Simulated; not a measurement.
# Ti3Se6Ni, a composed functional: a self-consistent calculation at fixed positions

Program: an electronic-structure code (development build), plane waves with its own PAW datasets. The cell is a known structure type with other elements put in, then strained and with its atoms displaced. It was generated, and needn't be a real material.

## Input

Lengths are in Å, energies in eV and positions fractional. Keys for the starting density, mixing and convergence are left out.

```yaml
crystal:
  lattice:
    - [6.08016, 0.00537, 0.00167]
    - [-3.035429, 5.2668, -0.001842]
    - [-3.036922, 1.75269, 5.85037]
  atoms:
    - { symbol: Ti, position: [0.354886, 0.639363, 0.039526] }
    - { symbol: Ti, position: [0.692755, 0.31971, 0.00371] }
    - { symbol: Se, position: [0.540166, 0.712218, 0.731517] }
    - { symbol: Se, position: [0.268644, 0.098578, 0.753846] }
    - { symbol: Se, position: [0.927945, 0.423294, 0.733407] }
    - { symbol: Se, position: [0.396816, 0.24707, 0.262067] }
    - { symbol: Se, position: [0.761812, 0.955179, 0.248342] }
    - { symbol: Se, position: [0.07441, 0.531875, 0.281025] }
    - { symbol: Ti, position: [0.986138, 0.989048, 0.010454] }
    - { symbol: Ni, position: [0.503175, 0.467237, 0.513503] }
kpoints:
  mp_grid: { grid: [4, 4, 3], shift: [0.0, 0.0, 0.0] }
magnetization:
  spin_polarized: false
scf:
  occupations: { method: fermi_dirac, width: 0.0172 }
  lower_state_search: "off"
hamiltonian:
  pseudopotentials: { kind: paw }
  xc: { exchange: r2scan, correlation: pbe }
basis:
  ecutwfc: 500
```

## Result

- Free energy: -46233.1362 eV per cell, -4623.3136 eV per atom (its zero depends on the PAW datasets)
- Energy extrapolated to zero smearing: -46233.1346 eV per cell
- Valence electrons: 150
- k-points at the start of the run: 26
- Spin: not polarised

Electrons near each atom are the smooth valence density's integral over a sphere (radii in Å: Ti 1.40, Se 1.40, Ni 1.38). The spheres may overlap, only waves up to 11 Å⁻¹ are summed, and the values aren't ionic charges.

| Atom | Electrons |
|---|---|
| Ti 1 | 11.08 |
| Ti 2 | 11.28 |
| Se 3 | 15.21 |
| Se 4 | 15.26 |
| Se 5 | 15.24 |
| Se 6 | 15.39 |
| Se 7 | 15.42 |
| Se 8 | 15.27 |
| Ti 9 | 10.86 |
| Ni 10 | 17.91 |

Long-wave Fourier components of the smooth valence density, as its integral over the cell times exp(-iG·r), in electrons:

| h k l | d, Å | Re | Im |
|---|---|---|---|
| 0 0 1 | 5.851 | 7.27 | -1.81 |
| 1 0 0 | 5.048 | -16.0 | -2.40 |
| 0 1 0 | 5.048 | -20.6 | -12.2 |
| 1 -1 -1 | 5.040 | -19.4 | 3.68 |
| 1 0 -1 | 4.518 | 12.9 | 7.66 |
| 0 1 1 | 4.517 | 15.2 | -2.76 |
| 1 -1 0 | 4.515 | 15.0 | 4.78 |
| 1 0 1 | 3.373 | 15.2 | -2.17 |
| 0 1 -1 | 3.373 | 21.0 | 5.67 |
| 1 -1 -2 | 3.369 | 8.14 | -2.26 |
| 1 1 0 | 3.044 | 3.51 | 1.65 |
| 2 -1 -1 | 3.040 | 6.94 | -6.45 |
| 1 -2 -1 | 3.039 | -2.02 | -8.78 |
| 0 0 2 | 2.926 | -29.4 | -5.65 |

This state isn't known to be the ground state.
